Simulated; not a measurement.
# Rh3Au, PBE: a self-consistent calculation at fixed positions

Program: an electronic-structure code (development build), plane waves with its own PAW datasets. The cell is a known structure type with other elements put in, then strained and with its atoms displaced. It was generated, and needn't be a real material.

## Input

Lengths are in Å, energies in eV and positions fractional. Keys for the starting density, mixing and convergence are left out.

```yaml
crystal:
  lattice:
    - [3.926139, -0.020062, 0.018195]
    - [-0.020062, 3.989087, -0.00142]
    - [0.018195, -0.00142, 4.022648]
  atoms:
    - { symbol: Rh, position: [0.987165, 0.513798, 0.494417] }
    - { symbol: Rh, position: [0.498426, 0.000281, 0.498146] }
    - { symbol: Rh, position: [0.499275, 0.508048, 0.993808] }
    - { symbol: Au, position: [0.992654, 0.996167, 0.98996] }
kpoints:
  mp_grid: { grid: [5, 5, 5], shift: [0.5, 0.0, 0.5] }
magnetization:
  spin_polarized: false
scf:
  occupations: { method: fermi_dirac }
  lower_state_search: "off"
hamiltonian:
  pseudopotentials: { kind: paw }
  xc: pbe
basis:
  ecutwfc: 420
```

## Result

- Free energy: -32357.2179 eV per cell, -8089.3045 eV per atom (its zero depends on the PAW datasets)
- Energy extrapolated to zero smearing: -32357.0769 eV per cell
- Valence electrons: 70
- k-points at the start of the run: 63
- Spin: not polarised

Electrons near each atom are the smooth valence density's integral over a sphere (radii in Å: Rh 1.40, Au 1.40). The spheres may overlap, only waves up to 11 Å⁻¹ are summed, and the values aren't ionic charges.

| Atom | Electrons |
|---|---|
| Rh 1 | 16.13 |
| Rh 2 | 16.13 |
| Rh 3 | 16.13 |
| Au 4 | 17.95 |

Long-wave Fourier components of the smooth valence density, as its integral over the cell times exp(-iG·r), in electrons:

| h k l | d, Å | Re | Im |
|---|---|---|---|
| 0 0 1 | 4.022 | 1.33 | 0.80 |
| 0 1 0 | 3.989 | 1.41 | 2.09 |
| 1 0 0 | 3.926 | 1.27 | 1.50 |
| 0 1 -1 | 2.833 | 0.89 | -0.62 |
| 0 1 1 | 2.832 | 0.88 | 0.46 |
| 1 0 1 | 2.822 | 0.94 | -0.19 |
| 1 -1 0 | 2.812 | 1.05 | -1.00 |
| 1 0 -1 | 2.797 | 0.93 | -0.32 |
| 1 1 0 | 2.784 | 0.87 | 0.28 |
| 1 -1 1 | 2.312 | 32.9 | 3.33 |
| 1 -1 -1 | 2.297 | 32.8 | 0.84 |
| 1 1 1 | 2.296 | 32.7 | 1.48 |
| 1 1 -1 | 2.283 | 32.5 | -0.98 |
| 0 0 2 | 2.011 | 27.2 | 2.04 |

This state isn't known to be the ground state.
